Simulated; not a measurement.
# Yb2C2N6H6O6B2Sc2, PBE: a self-consistent calculation at fixed positions

Program: an electronic-structure code (development build), plane waves with its own PAW datasets. The cell is a stack of two films. It was generated, and needn't be a real material.

## Input

Lengths are in Å, energies in eV and positions fractional. Keys for the starting density, mixing and convergence are left out.

```yaml
crystal:
  lattice:
    - [6.323337, -0.141402, 0.023358]
    - [0.113669, -4.884419, -0.031192]
    - [0.035138, 0.058371, 9.826783]
  atoms:
    - { symbol: Yb, position: [0.957916, 0.809597, 0.030578], spin: 1.0 }
    - { symbol: Yb, position: [0.454761, 0.81068, 0.014914], spin: 1.0 }
    - { symbol: C, position: [0.224502, 0.331613, 0.217118] }
    - { symbol: C, position: [0.727821, 0.819778, 0.381906] }
    - { symbol: "N", position: [0.207595, 0.058074, 0.190239] }
    - { symbol: "N", position: [0.710042, 0.665046, 0.515169] }
    - { symbol: "N", position: [0.201096, 0.437532, 0.364087] }
    - { symbol: "N", position: [0.721771, 0.063668, 0.402624] }
    - { symbol: "N", position: [0.203223, 0.442166, 0.070103] }
    - { symbol: "N", position: [0.712919, 0.709238, 0.24401] }
    - { symbol: H, position: [0.226785, 0.971801, 0.309563] }
    - { symbol: H, position: [0.718232, 0.312598, 0.070485] }
    - { symbol: H, position: [0.21081, 0.61865, 0.318121] }
    - { symbol: H, position: [0.716856, 0.11217, 0.286229] }
    - { symbol: H, position: [0.210201, 0.860438, 0.519474] }
    - { symbol: H, position: [0.683384, 0.47875, 0.262186] }
    - { symbol: O, position: [0.314652, 0.182665, 0.899709] }
    - { symbol: O, position: [0.203674, 0.652989, 0.79661] }
    - { symbol: O, position: [0.100898, 0.140093, 0.636568] }
    - { symbol: O, position: [0.820764, 0.275255, 0.903127] }
    - { symbol: O, position: [0.559521, 0.340037, 0.656772] }
    - { symbol: O, position: [0.720699, 0.842815, 0.780765] }
    - { symbol: B, position: [0.316225, 0.481408, 0.894463] }
    - { symbol: B, position: [0.80422, 0.977487, 0.895325] }
    - { symbol: Sc, position: [0.881032, 0.513334, 0.719581] }
    - { symbol: Sc, position: [0.407472, 0.983489, 0.718927] }
kpoints:
  mp_grid: { grid: [3, 4, 2], shift: [0.0, 0.5, 0.5] }
magnetization:
  spin_polarized: true
scf:
  occupations: { method: fermi_dirac }
hamiltonian:
  pseudopotentials: { kind: paw }
  xc: pbe
basis:
  ecutwfc: 420
```

## Result

- Free energy: -38469.3023 eV per cell, -1479.5885 eV per atom (its zero depends on the PAW datasets)
- Energy extrapolated to zero smearing: -38469.1580 eV per cell
- Valence electrons: 156
- k-points at the start of the run: 12
- Spin: collinear
- Total spin moment of the cell: about 2.2 μB

Electrons near each atom are the smooth valence density's integral over a sphere (radii in Å: Yb 1.40, C 1.06, N 1.02, H 0.66, O 0.95, B 1.15, Sc 1.40). The spheres may overlap, only waves up to 11 Å⁻¹ are summed, and the values aren't ionic charges. The spin moments are the program's own, from other spheres that don't overlap.

| Atom | Electrons | Spin moment, μB |
|---|---|---|
| Yb 1 | 22.48 | -0.04 |
| Yb 2 | 22.22 | 0.02 |
| C 3 | 4.43 | -0.01 |
| C 4 | 5.12 | -0.01 |
| N 5 | 5.14 | 0.01 |
| N 6 | 4.57 | 0.81 |
| N 7 | 4.97 | 0.02 |
| N 8 | 5.39 | 0.10 |
| N 9 | 4.84 | 0.00 |
| N 10 | 5.05 | 0.03 |
| H 11 | 0.64 | 0.00 |
| H 12 | 0.50 | 0.34 |
| H 13 | 1.02 | 0.00 |
| H 14 | 0.75 | 0.01 |
| H 15 | 0.43 | -0.18 |
| H 16 | 0.74 | 0.00 |
| O 17 | 5.80 | 0.00 |
| O 18 | 5.75 | -0.01 |
| O 19 | 5.41 | -0.02 |
| O 20 | 5.69 | 0.12 |
| O 21 | 5.47 | 0.25 |
| O 22 | 5.86 | -0.01 |
| B 23 | 3.92 | -0.03 |
| B 24 | 4.51 | -0.02 |
| Sc 25 | 9.62 | -0.01 |
| Sc 26 | 9.71 | 0.00 |

Long-wave Fourier components of the smooth valence density, as its integral over the cell times exp(-iG·r), in electrons:

| h k l | d, Å | Re | Im |
|---|---|---|---|
| 0 0 1 | 9.826 | 42.0 | 16.9 |
| 1 0 0 | 6.318 | -0.11 | -0.19 |
| 1 0 1 | 5.333 | -0.28 | -16.0 |
| 1 0 -1 | 5.296 | 5.72 | -6.88 |
| 0 0 2 | 4.913 | 11.8 | -5.34 |
| 0 1 0 | 4.880 | 13.4 | 30.2 |
| 0 1 -1 | 4.393 | 5.24 | 29.1 |
| 0 1 1 | 4.349 | 18.2 | 27.7 |
| 1 1 0 | 3.951 | -22.0 | -2.23 |
| 1 0 2 | 3.893 | -6.14 | -1.41 |
| 1 0 -2 | 3.864 | 6.71 | 5.57 |
| 1 -1 0 | 3.780 | 4.01 | 1.27 |
| 1 1 -1 | 3.672 | -5.74 | 3.87 |
| 1 1 1 | 3.659 | 9.98 | 2.59 |

This state isn't known to be the ground state.
